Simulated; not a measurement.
# Pb4Br8, r2SCAN: a self-consistent calculation at fixed positions

Program: an electronic-structure code (development build), plane waves with its own PAW datasets. The cell is a slab in vacuum. It was generated, and needn't be a real material.

## Input

Lengths are in Å, energies in eV and positions fractional. Keys for the starting density, mixing and convergence are left out.

```yaml
crystal:
  lattice:
    - [9.512598, 0.0, 0.0]
    - [0.024757, 8.162801, 0.0]
    - [0.0, 0.0, 14.439747]
  atoms:
    - { symbol: Pb, position: [0.077565, 0.222265, 0.059592] }
    - { symbol: Pb, position: [0.873852, 0.755918, 0.242132] }
    - { symbol: Pb, position: [0.574109, 0.23447, 0.238558] }
    - { symbol: Pb, position: [0.419493, 0.771502, 0.091333] }
    - { symbol: Br, position: [0.077814, 0.825616, 0.084235] }
    - { symbol: Br, position: [0.914547, 0.128565, 0.26995] }
    - { symbol: Br, position: [0.562506, 0.616935, 0.231478] }
    - { symbol: Br, position: [0.434967, 0.369201, 0.072738] }
    - { symbol: Br, position: [0.809377, 0.495148, 0.08625] }
    - { symbol: Br, position: [0.141374, 0.522133, 0.221477] }
    - { symbol: Br, position: [0.298103, 0.063961, 0.252977] }
    - { symbol: Br, position: [0.671301, 0.971593, 0.084958] }
kpoints:
  mp_grid: { grid: [2, 3, 1], shift: [0.5, 0.0, 0.0] }
magnetization:
  spin_polarized: false
scf:
  occupations: { method: methfessel_paxton, width: 0.1931 }
  lower_state_search: "off"
hamiltonian:
  pseudopotentials: { kind: paw }
  xc: r2scan
basis:
  ecutwfc: 500
```

## Result

- Free energy: -70034.5912 eV per cell, -5836.2159 eV per atom (its zero depends on the PAW datasets)
- Energy extrapolated to zero smearing: -70034.5912 eV per cell
- Valence electrons: 112
- k-points at the start of the run: 3
- Spin: not polarised

Electrons near each atom are the smooth valence density's integral over a sphere (radii in Å: Pb 1.40, Br 1.40). The spheres may overlap, only waves up to 11 Å⁻¹ are summed, and the values aren't ionic charges.

| Atom | Electrons |
|---|---|
| Pb 1 | 11.62 |
| Pb 2 | 11.70 |
| Pb 3 | 11.71 |
| Pb 4 | 11.74 |
| Br 5 | 6.03 |
| Br 6 | 6.02 |
| Br 7 | 6.11 |
| Br 8 | 6.04 |
| Br 9 | 6.02 |
| Br 10 | 6.02 |
| Br 11 | 6.01 |
| Br 12 | 6.05 |

Long-wave Fourier components of the smooth valence density, as the integral over the cell of the density times exp(-iG·r), in electrons:

| h k l | d, Å | Re | Im |
|---|---|---|---|
| 0 0 1 | 14.440 | 50.0 | -79.5 |
| 1 0 0 | 9.513 | -1.46 | 3.32 |
| 0 1 0 | 8.163 | 3.10 | 0.12 |
| 1 0 1 | 7.944 | 5.80 | -2.63 |
| 1 0 -1 | 7.944 | -7.70 | -7.72 |
| 0 0 2 | 7.220 | -21.4 | -44.9 |
| 0 1 1 | 7.106 | 1.13 | -0.61 |
| 0 1 -1 | 7.106 | -1.81 | 3.56 |
| 1 1 0 | 6.204 | -0.68 | -0.83 |
| 1 -1 0 | 6.185 | 6.59 | -1.46 |
| 1 0 2 | 5.751 | -0.72 | -7.93 |
| 1 0 -2 | 5.751 | 6.55 | -16.4 |
| 1 1 1 | 5.700 | 6.56 | -8.87 |
| 1 1 -1 | 5.700 | -6.03 | -11.1 |

This state isn't known to be the ground state.
